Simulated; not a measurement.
# Pt2DySi2, r2SCAN: a self-consistent calculation at fixed positions

Program: an electronic-structure code (development build), plane waves with its own PAW datasets. The cell is strained, with displaced atoms. It was generated, and needn't be a real material.

## Input

Lengths are in Å, energies in eV and positions fractional. Keys for the starting density, mixing and convergence are left out.

```yaml
crystal:
  lattice:
    - [0.06609, 4.168433, 0.040754]
    - [4.215643, 0.06609, 0.017093]
    - [2.120674, 2.069116, -4.858762]
  atoms:
    - { symbol: Pt, position: [0.786236, 0.280738, 0.488152] }
    - { symbol: Pt, position: [0.200593, 0.658756, 0.530472] }
    - { symbol: Dy, position: [0.982414, 0.074214, 0.990969] }
    - { symbol: Si, position: [0.378419, 0.358258, 0.236187] }
    - { symbol: Si, position: [0.662805, 0.611273, 0.771623] }
kpoints:
  mp_grid: { grid: [5, 5, 4], shift: [0.5, 0.0, 0.5] }
magnetization:
  spin_polarized: false
scf:
  occupations: { method: methfessel_paxton, width: 0.015 }
  lower_state_search: standard
hamiltonian:
  pseudopotentials: { kind: paw }
  xc: r2scan
basis:
  ecutwfc: 500
```

## Result

- Free energy: -36968.5126 eV per cell, -7393.7025 eV per atom (its zero depends on the PAW datasets)
- Energy extrapolated to zero smearing: -36968.5127 eV per cell
- Valence electrons: 64
- k-points at the start of the run: 50
- Spin: not polarised

Electrons near each atom are the smooth valence density's integral over a sphere (radii in Å: Pt 1.40, Dy 1.40, Si 1.40). The spheres may overlap, only waves up to 11 Å⁻¹ are summed, and the values aren't ionic charges.

| Atom | Electrons |
|---|---|
| Pt 1 | 17.36 |
| Pt 2 | 17.49 |
| Dy 3 | 17.94 |
| Si 4 | 3.93 |
| Si 5 | 4.19 |

Long-wave Fourier components of the smooth valence density, as its integral over the cell times exp(-iG·r), in electrons:

| h k l | d, Å | Re | Im |
|---|---|---|---|
| 0 0 1 | 4.887 | -12.3 | 2.63 |
| 0 1 0 | 3.881 | 0.80 | -8.83 |
| 1 0 0 | 3.860 | 19.3 | 2.26 |
| 0 1 1 | 3.859 | 17.0 | -5.28 |
| 1 0 1 | 3.806 | 7.79 | 3.00 |
| 1 1 1 | 3.010 | -4.46 | -7.18 |
| 1 -1 0 | 2.917 | -8.67 | 9.42 |
| 1 0 -1 | 2.591 | 4.72 | -0.23 |
| 0 1 -1 | 2.587 | 19.4 | -3.25 |
| 1 1 0 | 2.586 | 24.7 | -0.48 |
| 0 1 2 | 2.568 | 8.95 | -3.97 |
| 1 0 2 | 2.543 | 11.2 | 2.36 |
| 1 1 2 | 2.541 | 27.9 | -0.73 |
| 1 -1 -1 | 2.514 | 27.4 | 3.85 |

A later search on this cell and these settings reached a state 1.2 meV per atom lower, so the state above isn't the ground state.
